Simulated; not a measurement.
# Er2Ta2N2, a composed functional: a self-consistent calculation at fixed positions

Program: an electronic-structure code (development build), plane waves with its own PAW datasets. The cell is a known structure type with other elements put in, at an estimated volume. It was generated, and needn't be a real material.

## Input

Lengths are in Å, energies in eV and positions fractional. Keys for the starting density, mixing and convergence are left out.

```yaml
crystal:
  lattice:
    - [3.296018, 0.0, 0.0]
    - [0.0, 3.296018, 0.0]
    - [0.0, 0.0, 8.344351]
  atoms:
    - { symbol: Er, position: [0.0, 0.5, 0.9] }
    - { symbol: Er, position: [0.5, 0.0, 0.1] }
    - { symbol: Ta, position: [0.0, 0.5, 0.335] }
    - { symbol: Ta, position: [0.5, 0.0, 0.665] }
    - { symbol: "N", position: [0.0, 0.5, 0.617] }
    - { symbol: "N", position: [0.5, 0.0, 0.383] }
kpoints:
  mp_grid: { grid: [6, 6, 2], shift: [0.5, 0.5, 0.5] }
magnetization:
  spin_polarized: false
scf:
  occupations: { method: fermi_dirac, width: 0.0247 }
  lower_state_search: "off"
hamiltonian:
  pseudopotentials: { kind: paw }
  xc: { exchange: b88, correlation: pbe }
basis:
  ecutwfc: 420
```

## Result

- Free energy: -44944.6635 eV per cell, -7490.7772 eV per atom (its zero depends on the PAW datasets)
- Energy extrapolated to zero smearing: -44944.6262 eV per cell
- Valence electrons: 80
- k-points at the start of the run: 6
- Spin: not polarised

Electrons near each atom are the smooth valence density's integral over a sphere (radii in Å: Er 1.40, Ta 1.40, N 1.02). The spheres may overlap, only waves up to 11 Å⁻¹ are summed, and the values aren't ionic charges.

| Atom | Electrons |
|---|---|
| Er 1 | 20.52 |
| Er 2 | 20.52 |
| Ta 3 | 11.05 |
| Ta 4 | 11.05 |
| N 5 | 4.83 |
| N 6 | 4.83 |

Long-wave Fourier components of the smooth valence density, as its integral over the cell times exp(-iG·r), in electrons:

| h k l | d, Å | Re | Im |
|---|---|---|---|
| 0 0 1 | 8.344 | 14.4 | 0.00 |
| 0 0 2 | 4.172 | 2.91 | 0.00 |
| 0 1 1 | 3.066 | 0.00 | -10.5 |
| 0 1 -1 | 3.066 | 0.00 | 10.5 |
| 1 0 1 | 3.066 | 0.00 | 10.5 |
| 1 0 -1 | 3.066 | 0.00 | -10.5 |
| 0 0 3 | 2.781 | 6.66 | 0.00 |
| 0 1 2 | 2.586 | 0.00 | -28.2 |
| 0 1 -2 | 2.586 | 0.00 | 28.2 |
| 1 0 2 | 2.586 | 0.00 | 28.2 |
| 1 0 -2 | 2.586 | 0.00 | -28.2 |
| 1 1 0 | 2.331 | -38.3 | 0.00 |
| 1 -1 0 | 2.331 | -38.3 | 0.00 |
| 1 1 1 | 2.245 | -10.6 | 0.00 |

This state isn't known to be the ground state.
